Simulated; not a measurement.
# W2Se4, r2SCAN with spin-orbit coupling: a self-consistent calculation at fixed positions

Program: an electronic-structure code (development build), plane waves with its own PAW datasets. The cell is a known structure type with other elements put in, then strained and with its atoms displaced. It was generated, and needn't be a real material.

## Input

Lengths are in Å, energies in eV and positions fractional. Keys for the starting density, mixing and convergence are left out.

```yaml
crystal:
  lattice:
    - [1.610121, 2.977004, 0.019609]
    - [-1.572913, 2.955522, 0.045591]
    - [-0.101454, 0.146988, 13.04138]
  atoms:
    - { symbol: W, position: [0.315002, 0.357689, 0.252343], spin: 1, spin_axis: [-0.00778, 0.01127, 0.99991] }
    - { symbol: W, position: [0.707028, 0.638297, 0.754512], spin: 1, spin_axis: [-0.00778, 0.01127, 0.99991] }
    - { symbol: Se, position: [0.34981, 0.317654, 0.616927] }
    - { symbol: Se, position: [0.637727, 0.657297, 0.124256] }
    - { symbol: Se, position: [0.379386, 0.316766, 0.883968] }
    - { symbol: Se, position: [0.649666, 0.664997, 0.385014] }
kpoints:
  mp_grid: { grid: [6, 6, 2], shift: [0.5, 0.5, 0.0] }
magnetization:
  noncollinear: true
  spin_orbit: true
scf:
  occupations: { method: fermi_dirac }
hamiltonian:
  pseudopotentials: { kind: paw_fr }
  xc: r2scan
basis:
  ecutwfc: 500
```

## Result

- Free energy: -42648.5845 eV per cell, -7108.0974 eV per atom (its zero depends on the PAW datasets)
- Energy extrapolated to zero smearing: -42648.5841 eV per cell
- Valence electrons: 92
- k-points at the start of the run: 72
- Spin: spinor wavefunctions, with every site's spin moment under 0.01 μB

Electrons near each atom are the smooth valence density's integral over a sphere (radii in Å: W 1.40, Se 1.40). The spheres may overlap, only waves up to 11 Å⁻¹ are summed, and the values aren't ionic charges.

| Atom | Electrons |
|---|---|
| W 1 | 12.50 |
| W 2 | 12.43 |
| Se 3 | 15.13 |
| Se 4 | 15.25 |
| Se 5 | 15.23 |
| Se 6 | 15.18 |

Long-wave Fourier components of the smooth valence density, as its integral over the cell times exp(-iG·r), in electrons:

| h k l | d, Å | Re | Im |
|---|---|---|---|
| 0 0 1 | 13.038 | -0.38 | -0.45 |
| 0 0 2 | 6.519 | -18.9 | 0.90 |
| 0 0 3 | 4.346 | -1.98 | 1.05 |
| 0 0 4 | 3.259 | -29.0 | 1.51 |
| 1 1 0 | 2.966 | -23.7 | -0.31 |
| 1 1 1 | 2.906 | -12.3 | -1.25 |
| 1 1 -1 | 2.878 | 16.7 | 2.13 |
| 1 0 0 | 2.820 | -31.2 | 1.06 |
| 0 1 0 | 2.789 | -28.0 | -1.44 |
| 1 0 -1 | 2.758 | -10.2 | -0.05 |
| 1 0 1 | 2.754 | 7.59 | 1.06 |
| 0 1 1 | 2.741 | 14.1 | 1.32 |
| 1 1 2 | 2.722 | 4.09 | 0.52 |
| 0 1 -1 | 2.713 | -14.3 | -2.06 |

This state isn't known to be the ground state.
